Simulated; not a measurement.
# PdO2Ag2, PBE: a self-consistent calculation at fixed positions

Program: an electronic-structure code (development build), plane waves with its own PAW datasets. The cell is a slab in vacuum. It was generated, and needn't be a real material.

## Input

Lengths are in Å, energies in eV and positions fractional. Keys for the starting density, mixing and convergence are left out.

```yaml
crystal:
  lattice:
    - [5.44047, 0.0, 0.0]
    - [2.882316, -4.806338, 0.0]
    - [0.0, 0.0, 18.33267922]
  atoms:
    - { symbol: Pd, position: [0.883623, 0.982182, 0.46365291] }
    - { symbol: O, position: [0.636513, 0.313461, 0.52669821] }
    - { symbol: O, position: [0.892937, 0.718961, 0.53634709] }
    - { symbol: Ag, position: [0.268054, 0.273051, 0.47292385] }
    - { symbol: Ag, position: [0.576943, 0.71927, 0.46763393] }
kpoints:
  mp_grid: { grid: [4, 4, 1], shift: [0.5, 0.0, 0.0] }
magnetization:
  spin_polarized: false
scf:
  occupations: { method: fermi_dirac }
  lower_state_search: "off"
hamiltonian:
  pseudopotentials: { kind: paw }
  xc: pbe
efield:
  axis: 3
  dipole_correction: true
  amplitude: -0.245
basis:
  ecutwfc: 420
```

## Result

- Free energy: -23280.8664 eV per cell, -4656.1733 eV per atom (its zero depends on the PAW datasets)
- Energy extrapolated to zero smearing: -23280.8195 eV per cell
- Valence electrons: 68
- k-points at the start of the run: 8
- Spin: not polarised

Electrons near each atom are the smooth valence density's integral over a sphere (radii in Å: Pd 1.40, O 0.95, Ag 1.40). The spheres may overlap, only waves up to 11 Å⁻¹ are summed, and the values aren't ionic charges.

| Atom | Electrons |
|---|---|
| Pd 1 | 17.22 |
| O 2 | 5.39 |
| O 3 | 5.43 |
| Ag 4 | 17.86 |
| Ag 5 | 17.97 |

Long-wave Fourier components of the smooth valence density, as its integral over the cell times exp(-iG·r), in electrons:

| h k l | d, Å | Re | Im |
|---|---|---|---|
| 0 0 1 | 18.333 | -65.8 | -8.49 |
| 0 0 2 | 9.166 | 59.6 | 16.0 |
| 0 0 3 | 6.111 | -50.3 | -21.7 |
| 0 1 0 | 4.806 | 6.39 | 1.84 |
| 1 1 0 | 4.803 | -9.10 | 5.08 |
| 1 0 0 | 4.666 | -4.18 | 8.86 |
| 0 1 1 | 4.649 | -5.57 | -4.54 |
| 0 1 -1 | 4.649 | -6.55 | 1.32 |
| 1 1 1 | 4.646 | 7.95 | -3.60 |
| 1 1 -1 | 4.646 | 9.87 | -6.14 |
| 0 0 4 | 4.583 | 39.2 | 25.4 |
| 1 0 1 | 4.522 | 3.76 | -7.39 |
| 1 0 -1 | 4.522 | 4.58 | -9.48 |
| 0 1 2 | 4.257 | 4.24 | 6.47 |

This state isn't known to be the ground state.
